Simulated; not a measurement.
# Si6Nb10, r2SCAN: a self-consistent calculation at fixed positions

Program: an electronic-structure code (development build), plane waves with its own PAW datasets. The cell is a slab in vacuum. It was generated, and needn't be a real material.

## Input

Lengths are in Å, energies in eV and positions fractional. Keys for the starting density, mixing and convergence are left out.

```yaml
crystal:
  lattice:
    - [5.10572, 0.0, 0.0]
    - [-2.349909, 7.155692, 0.0]
    - [0.0, 0.0, 23.50737271]
  atoms:
    - { symbol: Si, position: [0.712439, 0.481554, 0.62053926] }
    - { symbol: Si, position: [0.064436, 0.150619, 0.52657162] }
    - { symbol: Si, position: [0.724237, 0.514751, 0.42323899] }
    - { symbol: Si, position: [0.41288, 0.847744, 0.52712113] }
    - { symbol: Nb, position: [0.873321, 0.848955, 0.46961871] }
    - { symbol: Nb, position: [0.296205, 0.683922, 0.63747822] }
    - { symbol: Nb, position: [0.533789, 0.136224, 0.58120385] }
    - { symbol: Nb, position: [0.14091, 0.304393, 0.41625566] }
    - { symbol: Nb, position: [0.102524, 0.270857, 0.63841132] }
    - { symbol: Nb, position: [0.922281, 0.861962, 0.59043839] }
    - { symbol: Nb, position: [0.325877, 0.677471, 0.4156941] }
    - { symbol: Nb, position: [0.526699, 0.147457, 0.46439592] }
    - { symbol: Si, position: [0.212032, 0.001187, 0.37141385] }
    - { symbol: Si, position: [0.707516, 0.995605, 0.36158869] }
    - { symbol: Nb, position: [0.990475, 0.483672, 0.5223968] }
    - { symbol: Nb, position: [0.466278, 0.465403, 0.52201675] }
kpoints:
  mp_grid: { grid: [4, 3, 1], shift: [0.5, 0.0, 0.0] }
magnetization:
  spin_polarized: false
scf:
  occupations: { method: fermi_dirac }
  lower_state_search: "off"
hamiltonian:
  pseudopotentials: { kind: paw }
  xc: r2scan
efield:
  axis: 3
  dipole_correction: true
  amplitude: -0.253
basis:
  ecutwfc: 500
```

## Result

- Free energy: -49466.5101 eV per cell, -3091.6569 eV per atom (its zero depends on the PAW datasets)
- Energy extrapolated to zero smearing: -49466.2930 eV per cell
- Valence electrons: 154
- k-points at the start of the run: 6
- Spin: not polarised

Electrons near each atom are the smooth valence density's integral over a sphere (radii in Å: Si 1.40, Nb 1.40). The spheres may overlap, only waves up to 11 Å⁻¹ are summed, and the values aren't ionic charges.

| Atom | Electrons |
|---|---|
| Si 1 | 3.38 |
| Si 2 | 3.78 |
| Si 3 | 3.44 |
| Si 4 | 3.61 |
| Nb 5 | 11.33 |
| Nb 6 | 11.07 |
| Nb 7 | 11.42 |
| Nb 8 | 11.32 |
| Nb 9 | 11.10 |
| Nb 10 | 11.24 |
| Nb 11 | 11.26 |
| Nb 12 | 11.41 |
| Si 13 | 3.26 |
| Si 14 | 3.09 |
| Nb 15 | 11.55 |
| Nb 16 | 11.68 |

Long-wave Fourier components of the smooth valence density, as its integral over the cell times exp(-iG·r), in electrons:

| h k l | d, Å | Re | Im |
|---|---|---|---|
| 0 0 1 | 23.507 | -131 | 14.5 |
| 0 0 2 | 11.754 | 74.9 | -17.4 |
| 0 0 3 | 7.836 | -17.8 | 6.61 |
| 0 1 0 | 7.156 | -5.32 | -4.78 |
| 0 1 1 | 6.846 | 5.77 | 1.27 |
| 0 1 -1 | 6.846 | 4.44 | 7.70 |
| 0 1 2 | 6.112 | -5.70 | -1.49 |
| 0 1 -2 | 6.112 | -3.71 | -6.02 |
| 0 0 4 | 5.877 | -15.3 | 9.38 |
| 0 1 3 | 5.284 | 5.83 | 5.03 |
| 0 1 -3 | 5.284 | 3.71 | 0.90 |
| 1 0 0 | 4.851 | 2.18 | -14.9 |
| 1 -1 0 | 4.765 | 1.32 | 10.7 |
| 1 0 1 | 4.751 | 1.18 | 13.3 |

This state isn't known to be the ground state.
